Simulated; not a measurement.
# Ni2Bi, PBEsol: a self-consistent calculation at fixed positions

Program: an electronic-structure code (development build), plane waves with its own PAW datasets. The cell is a known structure type with other elements put in, at an estimated volume. It was generated, and needn't be a real material.

## Input

Lengths are in Å, energies in eV and positions fractional. Keys for the starting density, mixing and convergence are left out.

```yaml
crystal:
  lattice:
    - [3.303562, 0.0, 0.0]
    - [-1.651781, 2.860974, 0.0]
    - [0.0, 0.0, 5.384693]
  atoms:
    - { symbol: Ni, position: [0.33333, 0.66667, 0.261] }
    - { symbol: Ni, position: [0.66667, 0.33333, 0.796] }
    - { symbol: Bi, position: [0.0, 0.0, 0.028] }
kpoints:
  mp_grid: { grid: [6, 6, 4], shift: [0.0, 0.0, 0.0] }
magnetization:
  spin_polarized: false
scf:
  occupations: { method: fermi_dirac }
  lower_state_search: "off"
hamiltonian:
  pseudopotentials: { kind: paw }
  xc: pbesol
basis:
  ecutwfc: 420
```

## Result

- Free energy: -23847.1256 eV per cell, -7949.0419 eV per atom (its zero depends on the PAW datasets)
- Energy extrapolated to zero smearing: -23847.1017 eV per cell
- Valence electrons: 51
- k-points at the start of the run: 24
- Spin: not polarised

Electrons near each atom are the smooth valence density's integral over a sphere (radii in Å: Ni 1.38, Bi 1.40). The spheres may overlap, only waves up to 11 Å⁻¹ are summed, and the values aren't ionic charges.

| Atom | Electrons |
|---|---|
| Ni 1 | 18.09 |
| Ni 2 | 18.10 |
| Bi 3 | 13.72 |

Long-wave Fourier components of the smooth valence density, as its integral over the cell times exp(-iG·r), in electrons:

| h k l | d, Å | Re | Im |
|---|---|---|---|
| 0 0 1 | 5.385 | 15.3 | -2.74 |
| 0 1 0 | 2.861 | -5.82 | 0.00 |
| 1 0 0 | 2.861 | -5.82 | 0.00 |
| 1 -1 0 | 2.861 | -5.82 | 0.00 |
| 0 0 2 | 2.692 | -17.0 | 6.43 |
| 0 1 1 | 2.526 | 25.9 | -4.66 |
| 0 1 -1 | 2.526 | -16.2 | -2.95 |
| 1 0 1 | 2.526 | -16.2 | 2.95 |
| 1 0 -1 | 2.526 | 25.9 | 4.66 |
| 1 -1 1 | 2.526 | 25.9 | -4.66 |
| 1 -1 -1 | 2.526 | -16.2 | -2.95 |
| 0 1 2 | 1.961 | 17.2 | -6.41 |
| 0 1 -2 | 1.961 | 9.54 | 3.54 |
| 1 0 2 | 1.961 | 9.54 | -3.54 |

This state isn't known to be the ground state.
